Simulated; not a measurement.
# Ir4Tb2Si4, PBE +U: a self-consistent calculation at fixed positions

Program: an electronic-structure code (development build), plane waves with its own PAW datasets. The cell is a known structure type with other elements put in, at an estimated volume. It was generated, and needn't be a real material.

## Input

Lengths are in Å, energies in eV and positions fractional. Keys for the starting density, mixing and convergence are left out.

```yaml
crystal:
  lattice:
    - [4.05450706, 4.05450706, 0.0]
    - [6.08176009, 2.02725303, -4.88630595]
    - [2.02725303, 6.08176009, -4.88630595]
  atoms:
    - { symbol: Ir, position: [0.25, 0.0, 0.5], spin: 1.0 }
    - { symbol: Ir, position: [0.75, 0.5, 0.0], spin: -1.0 }
    - { symbol: Ir, position: [0.25, 0.5, 0.0], spin: 1.0 }
    - { symbol: Ir, position: [0.75, 0.0, 0.5], spin: -1.0 }
    - { symbol: Tb, position: [0.0, 0.0, 0.0], spin: 6.0 }
    - { symbol: Tb, position: [0.5, 0.5, 0.5], spin: -6.0 }
    - { symbol: Si, position: [0.244, 0.128, 0.128] }
    - { symbol: Si, position: [0.744, 0.628, 0.628] }
    - { symbol: Si, position: [0.256, 0.372, 0.372] }
    - { symbol: Si, position: [0.756, 0.872, 0.872] }
kpoints:
  mp_grid: { grid: [5, 4, 4], shift: [0.0, 0.5, 0.5] }
magnetization:
  spin_polarized: true
scf:
  occupations: { method: fermi_dirac, width: 0.0158 }
hamiltonian:
  pseudopotentials: { kind: paw }
  xc: pbe
  hubbard:
    projectors: all-electron-ortho-atomic
    sites: [{ species: Ir, l: d, u_eff: 0.93 }]
basis:
  ecutwfc: 420
```

## Result

- Free energy: -70179.3157 eV per cell, -7017.9316 eV per atom (its zero depends on the PAW datasets)
- Energy extrapolated to zero smearing: -70179.3127 eV per cell
- Valence electrons: 122
- k-points at the start of the run: 40 (the crystal's symmetry wasn't imposed)
- Spin: collinear
- Total spin moment of the cell: about 0.0 μB

Electrons near each atom are the smooth valence density's integral over a sphere (radii in Å: Ir 1.40, Tb 1.40, Si 1.40). The spheres may overlap, only waves up to 11 Å⁻¹ are summed, and the values aren't ionic charges. The spin moments are the program's own, from other spheres that don't overlap.

| Atom | Electrons | Spin moment, μB |
|---|---|---|
| Ir 1 | 16.43 | 0.00 |
| Ir 2 | 16.43 | 0.00 |
| Ir 3 | 16.43 | 0.00 |
| Ir 4 | 16.43 | 0.00 |
| Tb 5 | 16.79 | 5.85 |
| Tb 6 | 16.79 | -5.86 |
| Si 7 | 4.23 | 0.00 |
| Si 8 | 4.23 | 0.00 |
| Si 9 | 4.23 | 0.00 |
| Si 10 | 4.23 | 0.00 |

Long-wave Fourier components of the smooth valence density, as its integral over the cell times exp(-iG·r), in electrons:

| h k l | d, Å | Re | Im |
|---|---|---|---|
| 0 1 1 | 4.886 | -24.8 | 0.00 |
| 1 0 1 | 3.745 | 21.9 | 0.00 |
| 1 1 0 | 3.745 | 21.9 | 0.00 |
| 1 1 2 | 3.745 | 21.9 | 0.00 |
| 1 2 1 | 3.745 | 21.9 | 0.00 |
| 0 1 -1 | 2.867 | -12.2 | 0.00 |
| 2 2 2 | 2.867 | -12.2 | 0.00 |
| 1 0 -1 | 2.539 | 21.7 | 0.00 |
| 1 -1 0 | 2.539 | 21.7 | 0.00 |
| 1 3 2 | 2.539 | 21.7 | 0.00 |
| 1 2 3 | 2.539 | 21.7 | 0.00 |
| 2 1 1 | 2.473 | 51.1 | 0.00 |
| 0 0 2 | 2.473 | 51.1 | 0.00 |
| 0 2 0 | 2.473 | 51.1 | 0.00 |

This state isn't known to be the ground state. An open f shell has many self-consistent states, and a run often ends in a higher one.
